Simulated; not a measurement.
# Pb4La2, PBE: a self-consistent calculation at fixed positions

Program: an electronic-structure code (development build), plane waves with its own PAW datasets. The cell is a known structure type with other elements put in, then strained and with its atoms displaced. It was generated, and needn't be a real material.

## Input

Lengths are in Å, energies in eV and positions fractional. Keys for the starting density, mixing and convergence are left out.

```yaml
crystal:
  lattice:
    - [-2.99507, 4.049287, 4.474172]
    - [5.525371, -0.193524, -0.092971]
    - [2.687487, 4.163977, -4.763916]
  atoms:
    - { symbol: Pb, position: [0.191935, 0.139032, 0.907352] }
    - { symbol: Pb, position: [0.633182, 0.179897, 0.323364] }
    - { symbol: Pb, position: [0.793137, 0.81845, 0.132305] }
    - { symbol: Pb, position: [0.384815, 0.833529, 0.695029] }
    - { symbol: La, position: [0.787896, 0.536166, 0.697017] }
    - { symbol: La, position: [0.226937, 0.460216, 0.304349] }
kpoints:
  mp_grid: { grid: [3, 4, 3], shift: [0.0, 0.0, 0.5] }
magnetization:
  spin_polarized: false
scf:
  occupations: { method: fermi_dirac }
  lower_state_search: "off"
hamiltonian:
  pseudopotentials: { kind: paw }
  xc: pbe
basis:
  ecutwfc: 420
```

## Result

- Free energy: -60127.4662 eV per cell, -10021.2444 eV per atom (its zero depends on the PAW datasets)
- Energy extrapolated to zero smearing: -60127.3747 eV per cell
- Valence electrons: 78
- k-points at the start of the run: 19
- Spin: not polarised

Electrons near each atom are the smooth valence density's integral over a sphere (radii in Å: Pb 1.40, La 1.40). The spheres may overlap, only waves up to 11 Å⁻¹ are summed, and the values aren't ionic charges.

| Atom | Electrons |
|---|---|
| Pb 1 | 12.05 |
| Pb 2 | 12.10 |
| Pb 3 | 12.08 |
| Pb 4 | 12.07 |
| La 5 | 8.13 |
| La 6 | 8.12 |

Long-wave Fourier components of the smooth valence density, as its integral over the cell times exp(-iG·r), in electrons:

| h k l | d, Å | Re | Im |
|---|---|---|---|
| 0 0 1 | 6.318 | 3.06 | -1.69 |
| 1 0 0 | 5.888 | -6.18 | 1.13 |
| 1 -1 -1 | 4.799 | 13.0 | 1.81 |
| 1 -1 0 | 4.737 | 0.90 | -1.53 |
| 0 1 0 | 4.640 | 7.68 | 0.94 |
| 1 0 -1 | 4.562 | -3.93 | -1.86 |
| 0 1 1 | 4.422 | 0.53 | 2.22 |
| 1 0 1 | 4.091 | 22.7 | -2.75 |
| 0 1 -1 | 3.300 | 13.2 | -0.35 |
| 1 -1 -2 | 3.290 | 11.1 | 0.20 |
| 2 -1 -1 | 3.272 | -12.7 | -0.44 |
| 1 -1 1 | 3.231 | 23.8 | -3.64 |
| 0 0 2 | 3.159 | -15.1 | 0.70 |
| 2 -1 0 | 3.156 | 23.5 | -1.93 |

This state isn't known to be the ground state.
